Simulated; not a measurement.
# Cl2Ag5S4P, PBE: a self-consistent calculation at fixed positions

Program: an electronic-structure code (development build), plane waves with its own PAW datasets. The cell is a slab in vacuum. It was generated, and needn't be a real material.

## Input

Lengths are in Å, energies in eV and positions fractional. Keys for the starting density, mixing and convergence are left out.

```yaml
crystal:
  lattice:
    - [6.253579, 0.0, 0.0]
    - [2.913561, -5.451993, 0.0]
    - [0.0, 0.0, 24.14169837]
  atoms:
    - { symbol: Cl, position: [0.65281, 0.265627, 0.61260775] }
    - { symbol: Cl, position: [0.330742, 0.927021, 0.61208658] }
    - { symbol: Ag, position: [0.379349, 0.679818, 0.39050819] }
    - { symbol: Ag, position: [0.615335, 0.048747, 0.5280117] }
    - { symbol: Ag, position: [0.374272, 0.665478, 0.52762622] }
    - { symbol: Ag, position: [0.622697, 0.067318, 0.38923023] }
    - { symbol: S, position: [0.292847, 0.107355, 0.45818922] }
    - { symbol: S, position: [0.705006, 0.400961, 0.45755025] }
    - { symbol: Ag, position: [0.99323, 0.379236, 0.61243691] }
    - { symbol: S, position: [0.001899, 0.649501, 0.38739225] }
    - { symbol: S, position: [0.000314, 0.639609, 0.53061449] }
    - { symbol: P, position: [0.999302, 0.44638, 0.4584606] }
kpoints:
  mp_grid: { grid: [3, 4, 1], shift: [0.5, 0.5, 0.0] }
magnetization:
  spin_polarized: false
scf:
  occupations: { method: fermi_dirac }
hamiltonian:
  pseudopotentials: { kind: paw }
  xc: pbe
basis:
  ecutwfc: 420
```

## Result

- Free energy: -44477.1331 eV per cell, -3706.4278 eV per atom (its zero depends on the PAW datasets)
- Energy extrapolated to zero smearing: -44477.1261 eV per cell
- Valence electrons: 138
- k-points at the start of the run: 6
- Spin: not polarised

Electrons near each atom are the smooth valence density's integral over a sphere (radii in Å: Cl 1.28, Ag 1.40, S 1.32, P 1.39). The spheres may overlap, only waves up to 11 Å⁻¹ are summed, and the values aren't ionic charges.

| Atom | Electrons |
|---|---|
| Cl 1 | 6.19 |
| Cl 2 | 6.18 |
| Ag 3 | 17.94 |
| Ag 4 | 17.98 |
| Ag 5 | 18.01 |
| Ag 6 | 17.90 |
| S 7 | 5.48 |
| S 8 | 5.53 |
| Ag 9 | 17.89 |
| S 10 | 5.40 |
| S 11 | 5.46 |
| P 12 | 5.49 |

Long-wave Fourier components of the smooth valence density, as its integral over the cell times exp(-iG·r), in electrons:

| h k l | d, Å | Re | Im |
|---|---|---|---|
| 0 0 1 | 24.142 | -118 | -3.21 |
| 0 0 2 | 12.071 | 66.6 | 3.54 |
| 0 0 3 | 8.047 | -9.79 | 0.54 |
| 0 0 4 | 6.035 | -27.6 | -8.49 |
| 1 0 0 | 5.515 | -27.2 | -0.33 |
| 0 1 0 | 5.452 | -1.12 | 3.47 |
| 1 0 1 | 5.377 | 25.0 | 15.7 |
| 1 0 -1 | 5.377 | 25.0 | -14.7 |
| 1 1 0 | 5.332 | 1.07 | 5.27 |
| 0 1 1 | 5.318 | 13.4 | -10.6 |
| 0 1 -1 | 5.318 | -12.4 | 2.15 |
| 1 1 1 | 5.207 | 12.3 | -12.4 |
| 1 1 -1 | 5.207 | -15.0 | 1.09 |
| 1 0 2 | 5.016 | -19.2 | -22.6 |

This state isn't known to be the ground state.
